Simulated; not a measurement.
# S6P2Tl2, LDA: a self-consistent calculation at fixed positions

Program: an electronic-structure code (development build), plane waves with its own PAW datasets. The cell matches entry 7222697 of the Crystallography Open Database, at 1.049 times its volume per atom.

## Input

Lengths are in Å, energies in eV and positions fractional. Keys for the starting density, mixing and convergence are left out.

```yaml
crystal:
  lattice:
    - [0.0, 7.002956, 0.0]
    - [4.02985, -3.501478, 4.5821]
    - [4.02985, 3.501478, -4.5821]
  atoms:
    - { symbol: S, position: [0.5, 0.3051, 0.3051] }
    - { symbol: S, position: [0.5, 0.6949, 0.6949] }
    - { symbol: P, position: [0.3372, 0.3372, 0.6628] }
    - { symbol: P, position: [0.6628, 0.6628, 0.3372] }
    - { symbol: Tl, position: [0.0, 0.7351, 0.7351] }
    - { symbol: Tl, position: [0.0, 0.2649, 0.2649] }
    - { symbol: S, position: [0.4647, 0.222, 0.778] }
    - { symbol: S, position: [0.9793, 0.222, 0.778] }
    - { symbol: S, position: [0.5353, 0.778, 0.222] }
    - { symbol: S, position: [0.0207, 0.778, 0.222] }
kpoints:
  mp_grid: { grid: [3, 3, 3], shift: [0.0, 0.0, 0.0] }
magnetization:
  spin_polarized: false
scf:
  occupations: { method: fermi_dirac }
  lower_state_search: "off"
hamiltonian:
  pseudopotentials: { kind: paw }
  xc: lda
basis:
  ecutwfc: 420
```

## Result

- Free energy: -28964.8681 eV per cell, -2896.4868 eV per atom (its zero depends on the PAW datasets)
- Energy extrapolated to zero smearing: -28964.8679 eV per cell
- Valence electrons: 72
- k-points at the start of the run: 8
- Spin: not polarised

Electrons near each atom are the smooth valence density's integral over a sphere (radii in Å: S 1.32, P 1.39, Tl 1.40). The spheres may overlap, only waves up to 11 Å⁻¹ are summed, and the values aren't ionic charges.

| Atom | Electrons |
|---|---|
| S 1 | 5.39 |
| S 2 | 5.39 |
| P 3 | 5.44 |
| P 4 | 5.44 |
| Tl 5 | 11.10 |
| Tl 6 | 11.10 |
| S 7 | 5.36 |
| S 8 | 5.36 |
| S 9 | 5.36 |
| S 10 | 5.36 |

Long-wave Fourier components of the smooth valence density, as its integral over the cell times exp(-iG·r), in electrons:

| h k l | d, Å | Re | Im |
|---|---|---|---|
| 0 0 1 | 6.052 | -5.80 | 0.00 |
| 0 1 0 | 6.052 | -5.80 | 0.00 |
| 1 0 0 | 5.564 | 8.16 | 0.00 |
| 1 -1 1 | 5.564 | 8.16 | 0.00 |
| 1 0 1 | 5.286 | 8.96 | 0.00 |
| 1 -1 0 | 5.286 | 8.96 | 0.00 |
| 0 1 -1 | 4.582 | 8.74 | 0.00 |
| 0 1 1 | 4.030 | -2.66 | 0.00 |
| 2 -1 1 | 3.502 | 13.2 | 0.00 |
| 1 0 -1 | 3.462 | -1.86 | 0.00 |
| 1 1 0 | 3.462 | -1.86 | 0.00 |
| 1 -2 1 | 3.462 | -1.86 | 0.00 |
| 1 -1 2 | 3.462 | -1.86 | 0.00 |
| 1 0 2 | 3.264 | -12.1 | 0.00 |

This state isn't known to be the ground state.
